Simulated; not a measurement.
# Pd4Pb2La4, a composed functional +U: a self-consistent calculation at fixed positions

Program: an electronic-structure code (development build), plane waves with its own PAW datasets. The cell is strained, with displaced atoms. It was generated, and needn't be a real material.

## Input

Lengths are in Å, energies in eV and positions fractional. Keys for the starting density, mixing and convergence are left out.

```yaml
crystal:
  lattice:
    - [8.068929, -0.192884, 0.031403]
    - [-0.192884, 8.246779, -0.124989]
    - [0.015536, -0.061836, 4.022506]
  atoms:
    - { symbol: Pd, position: [0.356863, 0.902798, 0.976828] }
    - { symbol: Pd, position: [0.136427, 0.382916, 0.026503] }
    - { symbol: Pd, position: [0.628327, 0.143609, 0.979092] }
    - { symbol: Pd, position: [0.874145, 0.615998, 0.003585] }
    - { symbol: Pb, position: [0.999415, 0.985092, 0.002765] }
    - { symbol: Pb, position: [0.514199, 0.464402, 0.995593] }
    - { symbol: La, position: [0.158412, 0.680503, 0.496717] }
    - { symbol: La, position: [0.328998, 0.153428, 0.423075] }
    - { symbol: La, position: [0.823467, 0.322655, 0.531702] }
    - { symbol: La, position: [0.64667, 0.846012, 0.494722] }
kpoints:
  mp_grid: { grid: [3, 3, 5], shift: [0.0, 0.0, 0.0] }
magnetization:
  spin_polarized: false
scf:
  occupations: { method: cold, width: 0.0461 }
  lower_state_search: "off"
hamiltonian:
  pseudopotentials: { kind: paw }
  xc:
    exchange: { pbe: { weight: 1.0, kappa: 0.796, mu: 0.2578 } }
    correlation: lyp
  hubbard:
    projectors: all-electron-ortho-atomic
    sites: [{ species: Pd, l: d, u_eff: 3.24 }]
basis:
  ecutwfc: 420
```

## Result

- Free energy: -77034.3394 eV per cell, -7703.4339 eV per atom (its zero depends on the PAW datasets)
- Energy extrapolated to zero smearing: -77034.3395 eV per cell
- Valence electrons: 144
- k-points at the start of the run: 23
- Spin: not polarised

Electrons near each atom are the smooth valence density's integral over a sphere (radii in Å: Pd 1.40, Pb 1.40, La 1.40). The spheres may overlap, only waves up to 11 Å⁻¹ are summed, and the values aren't ionic charges.

| Atom | Electrons |
|---|---|
| Pd 1 | 17.50 |
| Pd 2 | 17.35 |
| Pd 3 | 17.50 |
| Pd 4 | 17.36 |
| Pb 5 | 12.11 |
| Pb 6 | 12.11 |
| La 7 | 8.19 |
| La 8 | 8.28 |
| La 9 | 8.23 |
| La 10 | 8.16 |

Eigenvalues of the Hubbard occupation matrices (for one spin):

- Pd 1 4d: 0.93 0.94 0.94 0.95 0.95
- Pd 2 4d: 0.94 0.95 0.95 0.95 0.96
- Pd 3 4d: 0.93 0.94 0.94 0.95 0.95
- Pd 4 4d: 0.94 0.95 0.95 0.95 0.95

Long-wave Fourier components of the smooth valence density, as its integral over the cell times exp(-iG·r), in electrons:

| h k l | d, Å | Re | Im |
|---|---|---|---|
| 0 1 0 | 8.237 | 1.99 | -5.22 |
| 1 0 0 | 8.062 | -0.04 | -0.87 |
| 1 -1 0 | 5.902 | -19.0 | -11.4 |
| 1 1 0 | 5.631 | -14.3 | 2.67 |
| 0 2 0 | 4.119 | 11.2 | 5.80 |
| 2 0 0 | 4.031 | 2.42 | -3.24 |
| 0 0 1 | 4.021 | 52.4 | -0.60 |
| 1 -2 0 | 3.740 | -22.3 | -2.31 |
| 2 -1 0 | 3.690 | 19.0 | 2.77 |
| 0 1 -1 | 3.657 | 0.12 | -6.78 |
| 1 0 1 | 3.608 | -3.38 | -3.51 |
| 1 2 0 | 3.600 | 23.7 | -7.49 |
| 1 0 -1 | 3.589 | 5.21 | 2.11 |
| 0 1 1 | 3.571 | -3.46 | -2.22 |

This state isn't known to be the ground state.
